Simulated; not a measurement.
# Al2W2O8, r2SCAN: a self-consistent calculation at fixed positions

Program: an electronic-structure code (development build), plane waves with its own PAW datasets. The cell is a slab in vacuum. It was generated, and needn't be a real material.

## Input

Lengths are in Å, energies in eV and positions fractional. Keys for the starting density, mixing and convergence are left out.

```yaml
crystal:
  lattice:
    - [5.35401, 0.0, 0.0]
    - [-1.728535, -6.645882, 0.0]
    - [0.0, 0.0, 19.82374984]
  atoms:
    - { symbol: Al, position: [0.397, 0.002721, 0.52382187] }
    - { symbol: Al, position: [0.752593, 0.286932, 0.43430634] }
    - { symbol: W, position: [0.800596, 0.812479, 0.4352781] }
    - { symbol: W, position: [0.376254, 0.515465, 0.52588039] }
    - { symbol: O, position: [0.5089, 0.305059, 0.49287744] }
    - { symbol: O, position: [0.292633, 0.738746, 0.5435674] }
    - { symbol: O, position: [0.66291, 0.027487, 0.46148327] }
    - { symbol: O, position: [0.152289, 0.037132, 0.57122139] }
    - { symbol: O, position: [0.154761, 0.962568, 0.45491319] }
    - { symbol: O, position: [0.019797, 0.371317, 0.50529062] }
    - { symbol: O, position: [0.423824, 0.617632, 0.42877862] }
    - { symbol: O, position: [0.751678, 0.687667, 0.53164835] }
kpoints:
  mp_grid: { grid: [4, 3, 1], shift: [0.0, 0.0, 0.0] }
magnetization:
  spin_polarized: false
scf:
  occupations: { method: fermi_dirac }
  lower_state_search: "off"
hamiltonian:
  pseudopotentials: { kind: paw }
  xc: r2scan
efield:
  axis: 3
  dipole_correction: true
  amplitude: 0.019
basis:
  ecutwfc: 500
```

## Result

- Free energy: -26418.0462 eV per cell, -2201.5038 eV per atom (its zero depends on the PAW datasets)
- Energy extrapolated to zero smearing: -26417.9253 eV per cell
- Valence electrons: 82
- k-points at the start of the run: 7
- Spin: not polarised

Electrons near each atom are the smooth valence density's integral over a sphere (radii in Å: Al 1.40, W 1.40, O 0.95). The spheres may overlap, only waves up to 11 Å⁻¹ are summed, and the values aren't ionic charges.

| Atom | Electrons |
|---|---|
| Al 1 | 4.10 |
| Al 2 | 2.97 |
| W 3 | 12.46 |
| W 4 | 13.22 |
| O 5 | 5.90 |
| O 6 | 5.90 |
| O 7 | 5.91 |
| O 8 | 5.57 |
| O 9 | 5.66 |
| O 10 | 5.64 |
| O 11 | 5.61 |
| O 12 | 5.59 |

Long-wave Fourier components of the smooth valence density, as its integral over the cell times exp(-iG·r), in electrons:

| h k l | d, Å | Re | Im |
|---|---|---|---|
| 0 0 1 | 19.824 | -77.4 | -4.24 |
| 0 0 2 | 9.912 | 64.8 | 6.97 |
| 0 1 0 | 6.646 | -1.57 | 14.4 |
| 0 0 3 | 6.608 | -47.4 | -7.43 |
| 0 1 1 | 6.301 | 5.17 | -15.0 |
| 0 1 -1 | 6.301 | -0.81 | -10.8 |
| 0 1 2 | 5.520 | -8.80 | 13.3 |
| 0 1 -2 | 5.520 | 1.08 | 4.42 |
| 1 0 0 | 5.182 | -7.91 | -4.05 |
| 1 0 1 | 5.013 | 14.7 | 4.89 |
| 1 0 -1 | 5.013 | 0.97 | 3.16 |
| 0 0 4 | 4.956 | 29.0 | 5.73 |
| 1 -1 0 | 4.700 | 16.8 | 6.43 |
| 0 1 3 | 4.686 | 11.4 | -10.4 |

This state isn't known to be the ground state.
